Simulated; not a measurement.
# PdO6Sr2Zn, a composed functional: a self-consistent calculation at fixed positions

Program: an electronic-structure code (development build), plane waves with its own PAW datasets. The cell is a known structure type with other elements put in, then strained and with its atoms displaced. It was generated, and needn't be a real material.

## Input

Lengths are in Å, energies in eV and positions fractional. Keys for the starting density, mixing and convergence are left out.

```yaml
crystal:
  lattice:
    - [0.007147, 5.577554, -0.003]
    - [5.574174, 0.007147, 0.002191]
    - [2.789089, 2.794503, -3.997732]
  atoms:
    - { symbol: Pd, position: [0.518716, 0.518263, 0.977712] }
    - { symbol: O, position: [0.236622, 0.248656, 0.487784] }
    - { symbol: O, position: [0.749219, 0.764744, 0.501635] }
    - { symbol: O, position: [0.206003, 0.290948, 0.019772] }
    - { symbol: O, position: [0.264922, 0.765823, 0.024617] }
    - { symbol: O, position: [0.77035, 0.705082, 0.013085] }
    - { symbol: O, position: [0.711803, 0.233651, 0.005468] }
    - { symbol: Sr, position: [0.737611, 0.237055, 0.509071] }
    - { symbol: Sr, position: [0.278054, 0.776749, 0.500326] }
    - { symbol: Zn, position: [0.984774, 0.983164, 0.986294] }
kpoints:
  mp_grid: { grid: [2, 2, 3], shift: [0, 0, 0] }
magnetization:
  spin_polarized: false
scf:
  occupations: { method: gaussian, width: 0.1128 }
hamiltonian:
  pseudopotentials: { kind: paw }
  xc:
    exchange: pbe
    correlation: pbe
    exx: { coeff: 0.312, omega: 0.334 }
basis:
  ecutwfc: 420
```

## Result

The hybrid ran on the mesh above. Its free energy and density were then corrected to a 4×4×5 mesh, by adding the change that a PBE run showed between the two meshes.

- Free energy: -20789.4033 eV per cell, -2078.9403 eV per atom (its zero depends on the PAW datasets)
- Valence electrons: 86
- k-points at the start of the run: 8
- Spin: not polarised

Electrons near each atom are the smooth valence density's integral over a sphere (radii in Å: Pd 1.40, O 0.95, Sr 1.40, Zn 1.40). The spheres may overlap, only waves up to 11 Å⁻¹ are summed, and the values aren't ionic charges.

| Atom | Electrons |
|---|---|
| Pd 1 | 18.20 |
| O 2 | 5.64 |
| O 3 | 5.68 |
| O 4 | 5.58 |
| O 5 | 5.63 |
| O 6 | 5.75 |
| O 7 | 5.68 |
| Sr 8 | 8.02 |
| Sr 9 | 8.04 |
| Zn 10 | 11.91 |

Long-wave Fourier components of the smooth valence density, as its integral over the cell times exp(-iG·r), in electrons:

| h k l | d, Å | Re | Im |
|---|---|---|---|
| 1 0 1 | 4.577 | -4.64 | 1.31 |
| 0 1 0 | 4.574 | -3.96 | 2.56 |
| 1 0 0 | 4.572 | -5.28 | 2.74 |
| 0 1 1 | 4.571 | -8.32 | 1.80 |
| 0 0 1 | 3.997 | 20.8 | 0.67 |
| 1 1 1 | 3.948 | 20.3 | 3.24 |
| 1 -1 0 | 3.938 | 19.9 | 0.65 |
| 1 1 2 | 2.809 | 17.3 | 1.77 |
| 1 1 0 | 2.809 | 17.7 | -1.80 |
| 1 -1 1 | 2.807 | 17.8 | 0.62 |
| 1 -1 -1 | 2.803 | 17.5 | -2.81 |
| 2 0 1 | 2.789 | 19.2 | 0.43 |
| 0 2 1 | 2.787 | 19.5 | 1.33 |
| 1 0 2 | 2.405 | -2.47 | 0.69 |

This state isn't known to be the ground state.
